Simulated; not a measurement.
# O4TbBi2I, PBE: a self-consistent calculation at fixed positions

Program: an electronic-structure code (development build), plane waves with its own PAW datasets. The cell is strained, with displaced atoms. It was generated, and needn't be a real material.

## Input

Lengths are in Å, energies in eV and positions fractional. Keys for the starting density, mixing and convergence are left out.

```yaml
crystal:
  lattice:
    - [4.189105, 0.096795, 0.068346]
    - [0.096795, 3.946888, 0.009484]
    - [0.16719, 0.023199, 9.748568]
  atoms:
    - { symbol: O, position: [0.483689, 0.059005, 0.851674] }
    - { symbol: O, position: [0.025498, 0.533728, 0.852721] }
    - { symbol: O, position: [0.513492, 0.003771, 0.138513] }
    - { symbol: O, position: [0.057031, 0.461966, 0.150783] }
    - { symbol: Tb, position: [0.996862, 0.004953, 0.008281] }
    - { symbol: Bi, position: [0.488361, 0.501083, 0.718835] }
    - { symbol: Bi, position: [0.51707, 0.476268, 0.235276] }
    - { symbol: I, position: [0.999977, 0.989966, 0.494937] }
kpoints:
  mp_grid: { grid: [4, 5, 2], shift: [0.0, 0.0, 0.5] }
magnetization:
  spin_polarized: false
scf:
  occupations: { method: fermi_dirac }
  lower_state_search: "off"
hamiltonian:
  pseudopotentials: { kind: paw }
  xc: pbe
basis:
  ecutwfc: 420
```

## Result

- Free energy: -44517.4895 eV per cell, -5564.6862 eV per atom (its zero depends on the PAW datasets)
- Energy extrapolated to zero smearing: -44517.1096 eV per cell
- Valence electrons: 90
- k-points at the start of the run: 20
- Spin: not polarised

Electrons near each atom are the smooth valence density's integral over a sphere (radii in Å: O 0.95, Tb 1.40, Bi 1.40, I 1.40). The spheres may overlap, only waves up to 11 Å⁻¹ are summed, and the values aren't ionic charges.

| Atom | Electrons |
|---|---|
| O 1 | 5.57 |
| O 2 | 5.55 |
| O 3 | 5.70 |
| O 4 | 5.68 |
| Tb 5 | 16.76 |
| Bi 6 | 12.58 |
| Bi 7 | 12.80 |
| I 8 | 15.09 |

Long-wave Fourier components of the smooth valence density, as its integral over the cell times exp(-iG·r), in electrons:

| h k l | d, Å | Re | Im |
|---|---|---|---|
| 0 0 1 | 9.745 | 14.6 | -1.44 |
| 0 0 2 | 4.872 | 1.60 | -7.01 |
| 1 0 0 | 4.184 | 6.28 | -2.13 |
| 0 1 0 | 3.944 | 6.45 | -3.15 |
| 1 0 1 | 3.892 | 3.75 | -2.14 |
| 1 0 -1 | 3.799 | 0.37 | -0.09 |
| 0 1 1 | 3.660 | 0.86 | -3.59 |
| 0 1 -1 | 3.651 | 4.66 | -1.50 |
| 0 0 3 | 3.248 | -13.7 | -2.26 |
| 1 0 2 | 3.228 | 38.3 | 5.22 |
| 1 0 -2 | 3.123 | 37.3 | -3.76 |
| 0 1 2 | 3.071 | 37.2 | 5.32 |
| 0 1 -2 | 3.060 | 38.5 | -1.47 |
| 1 1 0 | 2.940 | 19.2 | 5.11 |

This state isn't known to be the ground state.
